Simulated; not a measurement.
# N2OCH6, HSE06: a self-consistent calculation at fixed positions

Program: an electronic-structure code (development build), plane waves with its own PAW datasets. The system is an isolated atom, molecule or cluster in a periodic box.

## Input

Lengths are in Å, energies in eV and positions fractional. Keys for the starting density, mixing and convergence are left out.

```yaml
crystal:
  lattice:
    - [14.242647, 0.0, 0.0]
    - [0.0, 14.974703, 0.0]
    - [0.0, 0.0, 12.746044]
  atoms:
    - { symbol: "N", position: [0.446721551, 0.385325637, 0.498264103] }
    - { symbol: "N", position: [0.446794279, 0.484716638, 0.515807971] }
    - { symbol: O, position: [0.527973406, 0.501071733, 0.545554623] }
    - { symbol: C, position: [0.54048523, 0.594308898, 0.522101412] }
    - { symbol: H, position: [0.493343068, 0.385449959, 0.426797556] }
    - { symbol: H, position: [0.381950095, 0.363278011, 0.468314267] }
    - { symbol: H, position: [0.400351252, 0.494936672, 0.573202444] }
    - { symbol: H, position: [0.618049905, 0.621586082, 0.53522114] }
    - { symbol: H, position: [0.543766149, 0.603056431, 0.426838167] }
    - { symbol: H, position: [0.489987072, 0.636721989, 0.551076257] }
kpoints:
  mp_grid: { grid: [1, 1, 1], shift: [0, 0, 0] }
magnetization:
  spin_polarized: false
scf:
  occupations: { method: gaussian, width: 0.1311 }
hamiltonian:
  pseudopotentials: { kind: paw }
  xc: hse06
basis:
  ecutwfc: 420
```

## Result

- Free energy: -1677.5250 eV per cell, -167.7525 eV per atom (its zero depends on the PAW datasets)
- Valence electrons: 26
- k-points at the start of the run: 1
- Spin: not polarised

Electrons near each atom are the smooth valence density's integral over a sphere (radii in Å: N 1.02, O 0.95, C 1.06, H 0.66). The spheres may overlap, only waves up to 11 Å⁻¹ are summed, and the values aren't ionic charges.

| Atom | Electrons |
|---|---|
| N 1 | 5.25 |
| N 2 | 5.98 |
| O 3 | 6.24 |
| C 4 | 4.57 |
| H 5 | 0.80 |
| H 6 | 0.91 |
| H 7 | 1.03 |
| H 8 | 0.77 |
| H 9 | 0.75 |
| H 10 | 0.97 |

Long-wave Fourier components of the smooth valence density, as its integral over the cell times exp(-iG·r), in electrons:

| h k l | d, Å | Re | Im |
|---|---|---|---|
| 0 1 0 | 14.975 | -22.2 | -0.98 |
| 1 0 0 | 14.243 | -24.0 | -1.54 |
| 0 0 1 | 12.746 | -24.7 | 2.59 |
| 1 1 0 | 10.320 | 17.9 | 2.13 |
| 1 -1 0 | 10.320 | 23.4 | 0.41 |
| 0 1 1 | 9.706 | 20.4 | -1.50 |
| 0 1 -1 | 9.706 | 21.8 | 3.53 |
| 1 0 1 | 9.498 | 22.6 | -0.89 |
| 1 0 -1 | 9.498 | 23.1 | 3.95 |
| 1 1 1 | 8.021 | -16.2 | 0.18 |
| 1 1 -1 | 8.021 | -17.7 | -4.47 |
| 1 -1 1 | 8.021 | -22.6 | 2.01 |
| 1 -1 -1 | 8.021 | -21.8 | -2.73 |
| 0 2 0 | 7.487 | 13.3 | 1.27 |

This state isn't known to be the ground state.
